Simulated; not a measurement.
# TiPbO3, HSE06: a self-consistent calculation at fixed positions

Program: an electronic-structure code (development build), plane waves with its own PAW datasets. The cell is strained, with displaced atoms. It was generated, and needn't be a real material.

## Input

Lengths are in Å, energies in eV and positions fractional. Keys for the starting density, mixing and convergence are left out.

```yaml
crystal:
  lattice:
    - [3.734617, 0.078984, -0.052565]
    - [0.078984, 3.986005, -0.025435]
    - [-0.055944, -0.027069, 4.258645]
  atoms:
    - { symbol: Ti, position: [0.99483, 0.002868, 0.034234], spin: 1.0 }
    - { symbol: Pb, position: [0.506005, 0.500878, 0.505808] }
    - { symbol: O, position: [0.999219, 0.005402, 0.607152] }
    - { symbol: O, position: [0.500326, 0.002903, 0.115937] }
    - { symbol: O, position: [0.994474, 0.497507, 0.108559] }
kpoints:
  mp_grid: { grid: [3, 3, 3], shift: [0, 0, 0] }
magnetization:
  spin_polarized: true
scf:
  occupations: { method: fermi_dirac }
hamiltonian:
  pseudopotentials: { kind: paw }
  xc: hse06
basis:
  ecutwfc: 420
```

## Result

The hybrid ran on the mesh above. Its free energy and density were then corrected to a 5×5×4 mesh, by adding the change that a PBE run showed between the two meshes.

- Free energy: -16114.7431 eV per cell, -3222.9486 eV per atom (its zero depends on the PAW datasets)
- Valence electrons: 44
- k-points at the start of the run: 14
- Spin: collinear, with every site's spin moment under 0.01 μB

Electrons near each atom are the smooth valence density's integral over a sphere (radii in Å: Ti 1.40, Pb 1.40, O 0.95). The spheres may overlap, only waves up to 11 Å⁻¹ are summed, and the values aren't ionic charges.

| Atom | Electrons |
|---|---|
| Ti 1 | 11.94 |
| Pb 2 | 11.79 |
| O 3 | 5.71 |
| O 4 | 5.80 |
| O 5 | 5.73 |

Long-wave Fourier components of the smooth valence density, as the integral over the cell of the density times exp(-iG·r), in electrons:

| h k l | d, Å | Re | Im |
|---|---|---|---|
| 0 0 1 | 4.257 | 2.78 | -5.03 |
| 0 1 0 | 3.983 | 4.30 | -0.46 |
| 1 0 0 | 3.731 | 4.28 | 0.82 |
| 0 1 -1 | 2.926 | 10.5 | -1.04 |
| 0 1 1 | 2.892 | 10.3 | 0.69 |
| 1 0 -1 | 2.844 | 10.3 | -1.11 |
| 1 1 0 | 2.780 | 9.20 | -0.46 |
| 1 0 1 | 2.769 | 10.2 | 1.21 |
| 1 -1 0 | 2.670 | 8.82 | 0.14 |
| 1 1 -1 | 2.358 | -8.61 | -5.89 |
| 1 1 1 | 2.298 | -8.26 | 6.33 |
| 1 -1 -1 | 2.273 | -8.06 | -5.71 |
| 1 -1 1 | 2.250 | -8.13 | 6.11 |
| 0 0 2 | 2.129 | 11.2 | -12.3 |

This state isn't known to be the ground state. A hybrid can settle in a wrong state on a partly filled d or f shell, so these values are doubtful.
